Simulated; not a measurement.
# Pt4Eu2, r2SCAN: a self-consistent calculation at fixed positions

Program: an electronic-structure code (development build), plane waves with its own PAW datasets. The cell is strained, with displaced atoms. It was generated, and needn't be a real material.

## Input

Lengths are in Å, energies in eV and positions fractional. Keys for the starting density, mixing and convergence are left out.

```yaml
crystal:
  lattice:
    - [-0.029668, 3.605833, 3.589907]
    - [3.867663, -0.121993, 3.682232]
    - [3.871093, 3.701588, -0.125423]
  atoms:
    - { symbol: Pt, position: [0.620583, 0.620848, 0.625311] }
    - { symbol: Pt, position: [0.133648, 0.610671, 0.62978] }
    - { symbol: Pt, position: [0.636991, 0.622209, 0.108917] }
    - { symbol: Pt, position: [0.629793, 0.116276, 0.626621] }
    - { symbol: Eu, position: [0.007941, 0.986667, 0.987125] }
    - { symbol: Eu, position: [0.250705, 0.257337, 0.245632] }
kpoints:
  mp_grid: { grid: [4, 4, 4], shift: [0.0, 0.5, 0.5] }
magnetization:
  spin_polarized: false
scf:
  occupations: { method: fermi_dirac }
  lower_state_search: standard
hamiltonian:
  pseudopotentials: { kind: paw }
  xc: r2scan
basis:
  ecutwfc: 500
```

## Result

- Free energy: -67698.9588 eV per cell, -11283.1598 eV per atom (its zero depends on the PAW datasets)
- Energy extrapolated to zero smearing: -67698.8298 eV per cell
- Valence electrons: 106
- k-points at the start of the run: 32
- Spin: not polarised

Electrons near each atom are the smooth valence density's integral over a sphere (radii in Å: Pt 1.40, Eu 1.40). The spheres may overlap, only waves up to 11 Å⁻¹ are summed, and the values aren't ionic charges.

| Atom | Electrons |
|---|---|
| Pt 1 | 17.35 |
| Pt 2 | 17.34 |
| Pt 3 | 17.27 |
| Pt 4 | 17.26 |
| Eu 5 | 14.87 |
| Eu 6 | 14.86 |

Long-wave Fourier components of the smooth valence density, as its integral over the cell times exp(-iG·r), in electrons:

| h k l | d, Å | Re | Im |
|---|---|---|---|
| 0 0 1 | 4.434 | -5.72 | 9.92 |
| 0 1 0 | 4.429 | -8.81 | 7.66 |
| 1 0 0 | 4.278 | -7.13 | 6.91 |
| 1 1 1 | 4.234 | -6.97 | -5.99 |
| 0 1 1 | 3.884 | -1.19 | 2.07 |
| 1 0 1 | 3.710 | 0.57 | 0.06 |
| 1 1 0 | 3.694 | -0.82 | 1.00 |
| 0 1 -1 | 2.698 | 17.1 | 1.00 |
| 1 -1 0 | 2.692 | 17.1 | 0.57 |
| 1 0 -1 | 2.689 | 17.2 | 0.64 |
| 1 1 2 | 2.673 | 16.9 | -0.36 |
| 1 2 1 | 2.665 | 16.7 | 1.18 |
| 2 1 1 | 2.544 | 16.1 | -0.43 |
| 0 1 2 | 2.336 | 17.1 | 21.9 |

This state isn't known to be the ground state.
